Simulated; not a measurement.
# B4Tb4Ir4, a composed functional: a self-consistent calculation at fixed positions

Program: an electronic-structure code (development build), plane waves with its own PAW datasets. The cell is a known structure type with other elements put in, at an estimated volume. It was generated, and needn't be a real material.

## Input

Lengths are in Å, energies in eV and positions fractional. Keys for the starting density, mixing and convergence are left out.

```yaml
crystal:
  lattice:
    - [6.422138, 0.0, 0.0]
    - [0.0, 3.9865, 0.0]
    - [0.0, 0.0, 7.149826]
  atoms:
    - { symbol: B, position: [0.2055, 0.25, 0.1152] }
    - { symbol: B, position: [0.2945, 0.75, 0.6152] }
    - { symbol: B, position: [0.7055, 0.25, 0.3848] }
    - { symbol: B, position: [0.7945, 0.75, 0.8848] }
    - { symbol: Tb, position: [0.99205, 0.25, 0.68639] }
    - { symbol: Tb, position: [0.50795, 0.75, 0.18639] }
    - { symbol: Tb, position: [0.49205, 0.25, 0.81361] }
    - { symbol: Tb, position: [0.00795, 0.75, 0.31361] }
    - { symbol: Ir, position: [0.34184, 0.25, 0.43741] }
    - { symbol: Ir, position: [0.15816, 0.75, 0.93741] }
    - { symbol: Ir, position: [0.84184, 0.25, 0.06259] }
    - { symbol: Ir, position: [0.65816, 0.75, 0.56259] }
kpoints:
  mp_grid: { grid: [3, 5, 3], shift: [0.5, 0.0, 0.5] }
magnetization:
  spin_polarized: false
scf:
  occupations: { method: methfessel_paxton, width: 0.1413 }
hamiltonian:
  pseudopotentials: { kind: paw }
  xc: { exchange: r2scan, correlation: pbe }
basis:
  ecutwfc: 500
```

## Result

- Free energy: -88218.8593 eV per cell, -7351.5716 eV per atom (its zero depends on the PAW datasets)
- Energy extrapolated to zero smearing: -88218.8602 eV per cell
- Valence electrons: 156
- k-points at the start of the run: 23 (the crystal's symmetry wasn't imposed)
- Spin: not polarised

Electrons near each atom are the smooth valence density's integral over a sphere (radii in Å: B 1.15, Tb 1.40, Ir 1.40). The spheres may overlap, only waves up to 11 Å⁻¹ are summed, and the values aren't ionic charges.

| Atom | Electrons |
|---|---|
| B 1 | 2.66 |
| B 2 | 2.66 |
| B 3 | 2.66 |
| B 4 | 2.66 |
| Tb 5 | 17.00 |
| Tb 6 | 17.00 |
| Tb 7 | 17.00 |
| Tb 8 | 17.00 |
| Ir 9 | 16.15 |
| Ir 10 | 16.15 |
| Ir 11 | 16.15 |
| Ir 12 | 16.15 |

Long-wave Fourier components of the smooth valence density, as its integral over the cell times exp(-iG·r), in electrons:

| h k l | d, Å | Re | Im |
|---|---|---|---|
| 1 0 1 | 4.778 | 5.76 | 0.00 |
| 1 0 -1 | 4.778 | 5.76 | 0.00 |
| 0 0 2 | 3.575 | -2.97 | 0.00 |
| 0 1 1 | 3.482 | 25.5 | -0.02 |
| 0 1 -1 | 3.482 | -25.5 | 0.02 |
| 2 0 0 | 3.211 | 25.8 | 0.00 |
| 1 0 2 | 3.124 | 20.9 | 0.00 |
| 1 0 -2 | 3.124 | -20.9 | 0.00 |
| 1 1 1 | 3.061 | 26.7 | -0.02 |
| 1 1 -1 | 3.061 | 26.7 | -0.02 |
| 1 -1 1 | 3.061 | -26.7 | -0.02 |
| 1 -1 -1 | 3.061 | -26.7 | -0.02 |
| 2 0 1 | 2.929 | 7.62 | 0.00 |
| 2 0 -1 | 2.929 | -7.62 | 0.00 |

This state isn't known to be the ground state.
